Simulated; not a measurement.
# C5SH8, PBE: a self-consistent calculation at fixed positions

Program: an electronic-structure code (development build), plane waves with its own PAW datasets. The system is an isolated atom, molecule or cluster in a periodic box.

## Input

Lengths are in Å, energies in eV and positions fractional. Keys for the starting density, mixing and convergence are left out.

```yaml
crystal:
  lattice:
    - [12.71562, 0.0, 0.0]
    - [0.0, 16.614381, 0.0]
    - [0.0, 0.0, 13.523214]
  atoms:
    - { symbol: C, position: [0.405266253, 0.660675935, 0.413992458] }
    - { symbol: C, position: [0.41366711, 0.605330289, 0.477711394] }
    - { symbol: S, position: [0.433732145, 0.532355352, 0.559135703] }
    - { symbol: C, position: [0.449572934, 0.449458801, 0.470560379] }
    - { symbol: C, position: [0.448954971, 0.366650125, 0.525152023] }
    - { symbol: C, position: [0.551946136, 0.35625239, 0.580050773] }
    - { symbol: H, position: [0.385793153, 0.70571654, 0.361551444] }
    - { symbol: H, position: [0.527301057, 0.460403433, 0.441273381] }
    - { symbol: H, position: [0.386728794, 0.441352993, 0.411707342] }
    - { symbol: H, position: [0.442672912, 0.321058953, 0.481420348] }
    - { symbol: H, position: [0.384514266, 0.361010632, 0.581082621] }
    - { symbol: H, position: [0.559314414, 0.400345761, 0.638448556] }
    - { symbol: H, position: [0.563876346, 0.29428346, 0.616194366] }
    - { symbol: H, position: [0.615485734, 0.360210663, 0.535916047] }
kpoints:
  mp_grid: { grid: [1, 1, 1], shift: [0.0, 0.0, 0.0] }
magnetization:
  spin_polarized: false
scf:
  occupations: { method: fermi_dirac }
  lower_state_search: "off"
hamiltonian:
  pseudopotentials: { kind: paw }
  xc: pbe
basis:
  ecutwfc: 420
```

## Result

- Free energy: -2281.9181 eV per cell, -162.9941 eV per atom (its zero depends on the PAW datasets)
- Energy extrapolated to zero smearing: -2281.9181 eV per cell
- Valence electrons: 34
- k-points at the start of the run: 1
- Spin: not polarised

Electrons near each atom are the smooth valence density's integral over a sphere (radii in Å: C 1.06, S 1.32, H 0.66). The spheres may overlap, only waves up to 11 Å⁻¹ are summed, and the values aren't ionic charges.

| Atom | Electrons |
|---|---|
| C 1 | 4.35 |
| C 2 | 4.44 |
| S 3 | 5.83 |
| C 4 | 4.43 |
| C 5 | 4.75 |
| C 6 | 4.70 |
| H 7 | 0.86 |
| H 8 | 0.89 |
| H 9 | 0.82 |
| H 10 | 1.06 |
| H 11 | 0.85 |
| H 12 | 0.89 |
| H 13 | 0.81 |
| H 14 | 0.99 |

Long-wave Fourier components of the smooth valence density, as its integral over the cell times exp(-iG·r), in electrons:

| h k l | d, Å | Re | Im |
|---|---|---|---|
| 0 1 0 | 16.614 | -24.6 | -3.76 |
| 0 0 1 | 13.523 | -30.2 | 1.75 |
| 1 0 0 | 12.716 | -29.4 | -8.39 |
| 0 1 1 | 10.488 | 27.2 | 1.97 |
| 0 1 -1 | 10.488 | 16.9 | 5.09 |
| 1 1 0 | 10.098 | 25.2 | 10.4 |
| 1 -1 0 | 10.098 | 17.5 | 2.50 |
| 1 0 1 | 9.264 | 23.9 | 5.81 |
| 1 0 -1 | 9.264 | 28.4 | 9.47 |
| 0 2 0 | 8.307 | 5.28 | 4.82 |
| 1 1 1 | 8.091 | -25.6 | -8.63 |
| 1 1 -1 | 8.091 | -19.0 | -10.6 |
| 1 -1 1 | 8.091 | -10.8 | -0.24 |
| 1 -1 -1 | 8.091 | -21.5 | -4.33 |

This state isn't known to be the ground state.
